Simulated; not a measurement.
# Fe2V4O8, a composed functional: a self-consistent calculation at fixed positions

Program: an electronic-structure code (development build), plane waves with its own PAW datasets. The cell is strained, with displaced atoms. It was generated, and needn't be a real material.

## Input

Lengths are in Å, energies in eV and positions fractional. Keys for the starting density, mixing and convergence are left out.

```yaml
crystal:
  lattice:
    - [-0.03063, 4.323545, 4.300491]
    - [4.311703, -0.019037, 4.288898]
    - [4.266658, 4.266908, 0.026008]
  atoms:
    - { symbol: Fe, position: [0.015501, 0.009664, 0.001068] }
    - { symbol: Fe, position: [0.251577, 0.252312, 0.226668] }
    - { symbol: V, position: [0.605334, 0.639363, 0.611158] }
    - { symbol: V, position: [0.139728, 0.596587, 0.622894] }
    - { symbol: V, position: [0.628384, 0.65518, 0.11651] }
    - { symbol: V, position: [0.619891, 0.127536, 0.635939] }
    - { symbol: O, position: [0.369663, 0.395894, 0.403274] }
    - { symbol: O, position: [0.416367, 0.844292, 0.850767] }
    - { symbol: O, position: [0.381727, 0.400061, 0.846927] }
    - { symbol: O, position: [0.831869, 0.440407, 0.882117] }
    - { symbol: O, position: [0.866462, 0.365153, 0.391648] }
    - { symbol: O, position: [0.874451, 0.880009, 0.844246] }
    - { symbol: O, position: [0.392512, 0.825973, 0.400531] }
    - { symbol: O, position: [0.882065, 0.875565, 0.402894] }
kpoints:
  mp_grid: { grid: [4, 4, 4], shift: [0.0, 0.0, 0.0] }
magnetization:
  spin_polarized: false
scf:
  occupations: { method: methfessel_paxton, width: 0.014 }
  lower_state_search: "off"
hamiltonian:
  pseudopotentials: { kind: paw }
  xc: { exchange: r2scan, correlation: pbe }
basis:
  ecutwfc: 500
```

## Result

- Free energy: -25188.2248 eV per cell, -1799.1589 eV per atom (its zero depends on the PAW datasets)
- Energy extrapolated to zero smearing: -25188.2248 eV per cell
- Valence electrons: 132
- k-points at the start of the run: 36
- Spin: not polarised

Electrons near each atom are the smooth valence density's integral over a sphere (radii in Å: Fe 1.40, V 1.40, O 0.95). The spheres may overlap, only waves up to 11 Å⁻¹ are summed, and the values aren't ionic charges.

| Atom | Electrons |
|---|---|
| Fe 1 | 15.44 |
| Fe 2 | 15.72 |
| V 3 | 12.89 |
| V 4 | 12.84 |
| V 5 | 12.58 |
| V 6 | 12.47 |
| O 7 | 5.76 |
| O 8 | 5.77 |
| O 9 | 5.80 |
| O 10 | 5.74 |
| O 11 | 5.70 |
| O 12 | 5.72 |
| O 13 | 5.82 |
| O 14 | 5.71 |

Long-wave Fourier components of the smooth valence density, as the integral over the cell of the density times exp(-iG·r), in electrons:

| h k l | d, Å | Re | Im |
|---|---|---|---|
| 1 0 0 | 5.000 | -5.55 | 0.77 |
| 0 1 0 | 4.981 | -4.58 | 5.13 |
| 1 1 1 | 4.952 | -8.00 | -4.50 |
| 0 0 1 | 4.913 | -3.13 | 5.53 |
| 1 0 1 | 4.304 | 0.92 | -3.36 |
| 0 1 1 | 4.304 | 0.98 | -2.40 |
| 1 1 0 | 4.282 | -0.42 | -1.42 |
| 1 -1 0 | 3.071 | 24.7 | 6.97 |
| 2 1 1 | 3.049 | 22.7 | -6.01 |
| 1 2 1 | 3.041 | 22.8 | 0.40 |
| 1 0 -1 | 3.030 | 22.9 | 3.15 |
| 0 1 -1 | 3.022 | 23.5 | -0.53 |
| 1 1 2 | 3.017 | 23.3 | 0.64 |
| 2 0 1 | 2.612 | 15.3 | 15.6 |

This state isn't known to be the ground state. Spin polarisation was switched off, and a magnetic state may lie much lower.
